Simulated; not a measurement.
# Sb4Ag4Er2, PBE +U: a self-consistent calculation at fixed positions

Program: an electronic-structure code (development build), plane waves with its own PAW datasets. The cell is a known structure type with other elements put in, at an estimated volume. It was generated, and needn't be a real material.

## Input

Lengths are in Å, energies in eV and positions fractional. Keys for the starting density, mixing and convergence are left out.

```yaml
crystal:
  lattice:
    - [4.48531735, 4.48531735, 0.0]
    - [-4.48531735, 4.48531735, 0.0]
    - [2.24265867, 2.24265867, -5.69183742]
  atoms:
    - { symbol: Sb, position: [0.378, 0.0, 0.244], spin: 0.0 }
    - { symbol: Sb, position: [0.878, 0.5, 0.244], spin: 0.0 }
    - { symbol: Sb, position: [0.122, 0.5, 0.756], spin: 0.0 }
    - { symbol: Sb, position: [0.622, 0.0, 0.756], spin: 0.0 }
    - { symbol: Ag, position: [0.0, 0.75, 0.5], spin: 0.0 }
    - { symbol: Ag, position: [0.5, 0.25, 0.5], spin: 0.0 }
    - { symbol: Ag, position: [0.0, 0.25, 0.5], spin: 0.0 }
    - { symbol: Ag, position: [0.5, 0.75, 0.5], spin: 0.0 }
    - { symbol: Er, position: [0.0, 0.0, 0.0], spin: 3.0 }
    - { symbol: Er, position: [0.5, 0.5, 0.0], spin: 3.0 }
kpoints:
  mp_grid: { grid: [3, 3, 3], shift: [0.0, 0.5, 0.5] }
magnetization:
  spin_polarized: true
scf:
  occupations: { method: fermi_dirac }
hamiltonian:
  pseudopotentials: { kind: paw }
  xc: pbe
  hubbard:
    projectors: all-electron-ortho-atomic
    sites: [{ species: Er, l: f, u_eff: 6.02 }]
basis:
  ecutwfc: 420
```

## Result

- Free energy: -80475.0459 eV per cell, -8047.5046 eV per atom (its zero depends on the PAW datasets)
- Energy extrapolated to zero smearing: -80474.9756 eV per cell
- Valence electrons: 180
- k-points at the start of the run: 14 (the crystal's symmetry wasn't imposed)
- Spin: collinear
- Total spin moment of the cell: about 4.1 μB

Electrons near each atom are the smooth valence density's integral over a sphere (radii in Å: Sb 1.40, Ag 1.40, Er 1.40). The spheres may overlap, only waves up to 11 Å⁻¹ are summed, and the values aren't ionic charges. The spin moments are the program's own, from other spheres that don't overlap.

| Atom | Electrons | Spin moment, μB |
|---|---|---|
| Sb 1 | 13.33 | 0.00 |
| Sb 2 | 13.33 | 0.00 |
| Sb 3 | 13.33 | 0.00 |
| Sb 4 | 13.33 | 0.00 |
| Ag 5 | 18.27 | 0.00 |
| Ag 6 | 18.27 | 0.00 |
| Ag 7 | 18.27 | 0.00 |
| Ag 8 | 18.27 | 0.00 |
| Er 9 | 19.97 | 2.04 |
| Er 10 | 19.97 | 2.04 |

Long-wave Fourier components of the smooth valence density, as its integral over the cell times exp(-iG·r), in electrons:

| h k l | d, Å | Re | Im |
|---|---|---|---|
| 0 0 1 | 5.692 | -26.9 | 0.00 |
| 1 1 0 | 4.173 | 2.53 | 0.00 |
| 1 -1 0 | 4.173 | 2.52 | 0.00 |
| 1 1 1 | 4.173 | 2.53 | 0.00 |
| 1 -1 1 | 4.173 | 2.52 | 0.00 |
| 0 2 0 | 3.172 | 14.8 | 0.00 |
| 2 0 1 | 3.172 | 14.8 | 0.00 |
| 1 1 -1 | 2.897 | 51.6 | 0.00 |
| 1 -1 -1 | 2.897 | 51.6 | 0.00 |
| 1 1 2 | 2.897 | 51.6 | 0.00 |
| 1 -1 2 | 2.897 | 51.6 | 0.00 |
| 0 0 2 | 2.846 | 42.6 | 0.00 |
| 2 0 0 | 2.771 | 76.5 | 0.00 |
| 0 2 1 | 2.771 | 76.5 | 0.00 |

This state isn't known to be the ground state. An open f shell has many self-consistent states, and a run often ends in a higher one.
